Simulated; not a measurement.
# Sn4La4, r2SCAN: a self-consistent calculation at fixed positions

Program: an electronic-structure code (development build), plane waves with its own PAW datasets. The cell is a known structure type with other elements put in, at an estimated volume. It was generated, and needn't be a real material.

## Input

Lengths are in Å, energies in eV and positions fractional. Keys for the starting density, mixing and convergence are left out.

```yaml
crystal:
  lattice:
    - [4.796192, 0.0, 0.0]
    - [2.398096, -7.241104, 0.0]
    - [0.0, 0.0, -7.095924]
  atoms:
    - { symbol: Sn, position: [0.40206, 0.19588, 0.44428] }
    - { symbol: Sn, position: [0.59794, 0.80412, 0.94428] }
    - { symbol: Sn, position: [0.59794, 0.80412, 0.55572] }
    - { symbol: Sn, position: [0.40206, 0.19588, 0.05572] }
    - { symbol: La, position: [0.04827, 0.90346, 0.25] }
    - { symbol: La, position: [0.95173, 0.09654, 0.75] }
    - { symbol: La, position: [0.22565, 0.5487, 0.75] }
    - { symbol: La, position: [0.77435, 0.4513, 0.25] }
kpoints:
  mp_grid: { grid: [4, 3, 3], shift: [0.0, 0.5, 0.5] }
magnetization:
  spin_polarized: false
scf:
  occupations: { method: gaussian, width: 0.2306 }
  lower_state_search: "off"
hamiltonian:
  pseudopotentials: { kind: paw }
  xc: r2scan
basis:
  ecutwfc: 500
```

## Result

- Free energy: -49220.3955 eV per cell, -6152.5494 eV per atom (its zero depends on the PAW datasets)
- Energy extrapolated to zero smearing: -49220.3223 eV per cell
- Valence electrons: 100
- k-points at the start of the run: 14
- Spin: not polarised

Electrons near each atom are the smooth valence density's integral over a sphere (radii in Å: Sn 1.40, La 1.40). The spheres may overlap, only waves up to 11 Å⁻¹ are summed, and the values aren't ionic charges.

| Atom | Electrons |
|---|---|
| Sn 1 | 12.44 |
| Sn 2 | 12.44 |
| Sn 3 | 12.44 |
| Sn 4 | 12.44 |
| La 5 | 8.20 |
| La 6 | 8.20 |
| La 7 | 8.17 |
| La 8 | 8.17 |

Long-wave Fourier components of the smooth valence density, as its integral over the cell times exp(-iG·r), in electrons:

| h k l | d, Å | Re | Im |
|---|---|---|---|
| 0 1 0 | 7.241 | 14.4 | 0.00 |
| 0 1 1 | 5.068 | -10.8 | 0.00 |
| 0 1 -1 | 5.068 | 10.8 | 0.00 |
| 1 0 0 | 4.553 | -20.4 | 0.00 |
| 1 1 0 | 4.553 | -20.4 | 0.00 |
| 0 2 0 | 3.621 | -17.5 | 0.00 |
| 0 0 2 | 3.548 | 8.55 | 0.00 |
| 1 2 0 | 3.402 | 11.6 | 0.00 |
| 1 -1 0 | 3.402 | 11.6 | 0.00 |
| 0 2 1 | 3.225 | 6.00 | 0.00 |
| 0 2 -1 | 3.225 | -6.00 | 0.00 |
| 0 1 2 | 3.186 | 9.84 | 0.00 |
| 0 1 -2 | 3.186 | 9.84 | 0.00 |
| 1 2 1 | 3.068 | 24.6 | 0.00 |

This state isn't known to be the ground state.
